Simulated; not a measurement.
# Bi4Cl3S4, r2SCAN: a self-consistent calculation at fixed positions

Program: an electronic-structure code (development build), plane waves with its own PAW datasets. The cell is a crystal's, with a point defect. It was generated, and needn't be a real material.

## Input

Lengths are in Å, energies in eV and positions fractional. Keys for the starting density, mixing and convergence are left out.

```yaml
crystal:
  lattice:
    - [7.920742, 0.003293, -0.013448]
    - [0.00422, 10.164423, -0.017553]
    - [-0.006986, -0.007114, 4.122553]
  atoms:
    - { symbol: Bi, position: [0.126442, 0.143249, 0.244892] }
    - { symbol: Bi, position: [0.857867, 0.856012, 0.783002] }
    - { symbol: Bi, position: [0.643706, 0.355821, 0.257466] }
    - { symbol: Bi, position: [0.350094, 0.638653, 0.756794] }
    - { symbol: Cl, position: [0.49658, 0.787865, 0.268306] }
    - { symbol: Cl, position: [0.992989, 0.706786, 0.254376] }
    - { symbol: Cl, position: [0.001529, 0.286923, 0.758132] }
    - { symbol: S, position: [0.764803, 0.040052, 0.240537] }
    - { symbol: S, position: [0.229386, 0.959978, 0.777653] }
    - { symbol: S, position: [0.266987, 0.454811, 0.247391] }
    - { symbol: S, position: [0.723321, 0.535009, 0.753218] }
kpoints:
  mp_grid: { grid: [3, 2, 5], shift: [0.0, 0.5, 0.5] }
magnetization:
  spin_polarized: false
scf:
  occupations: { method: fermi_dirac, width: 0.1142 }
  lower_state_search: "off"
hamiltonian:
  pseudopotentials: { kind: paw }
  xc: r2scan
total_charge: -2
basis:
  ecutwfc: 500
```

## Result

- Free energy: -56509.2995 eV per cell, -5137.2090 eV per atom (its zero depends on the PAW datasets)
- Energy extrapolated to zero smearing: -56509.1700 eV per cell
- Valence electrons: 107
- k-points at the start of the run: 15
- Spin: not polarised

Electrons near each atom are the smooth valence density's integral over a sphere (radii in Å: Bi 1.40, Cl 1.28, S 1.32). The spheres may overlap, only waves up to 11 Å⁻¹ are summed, and the values aren't ionic charges.

| Atom | Electrons |
|---|---|
| Bi 1 | 12.66 |
| Bi 2 | 12.65 |
| Bi 3 | 12.67 |
| Bi 4 | 12.63 |
| Cl 5 | 6.25 |
| Cl 6 | 6.25 |
| Cl 7 | 6.28 |
| S 8 | 5.20 |
| S 9 | 5.18 |
| S 10 | 5.19 |
| S 11 | 5.15 |

Long-wave Fourier components of the smooth valence density, as its integral over the cell times exp(-iG·r), in electrons:

| h k l | d, Å | Re | Im |
|---|---|---|---|
| 0 1 0 | 10.164 | -2.01 | 5.74 |
| 1 0 0 | 7.921 | 7.65 | 0.60 |
| 1 1 0 | 6.250 | 18.4 | -5.32 |
| 1 -1 0 | 6.245 | 17.1 | 6.90 |
| 0 2 0 | 5.082 | -8.56 | 2.55 |
| 1 2 0 | 4.279 | -28.6 | -4.15 |
| 1 -2 0 | 4.276 | 18.4 | 2.89 |
| 0 0 1 | 4.122 | 3.01 | -5.23 |
| 2 0 0 | 3.960 | -8.12 | -0.61 |
| 0 1 -1 | 3.825 | 22.4 | 2.61 |
| 0 1 1 | 3.816 | -18.3 | -0.16 |
| 2 1 0 | 3.691 | -27.8 | 2.45 |
| 2 -1 0 | 3.689 | 29.0 | -2.74 |
| 1 0 -1 | 3.662 | 0.93 | -3.61 |

This state isn't known to be the ground state.
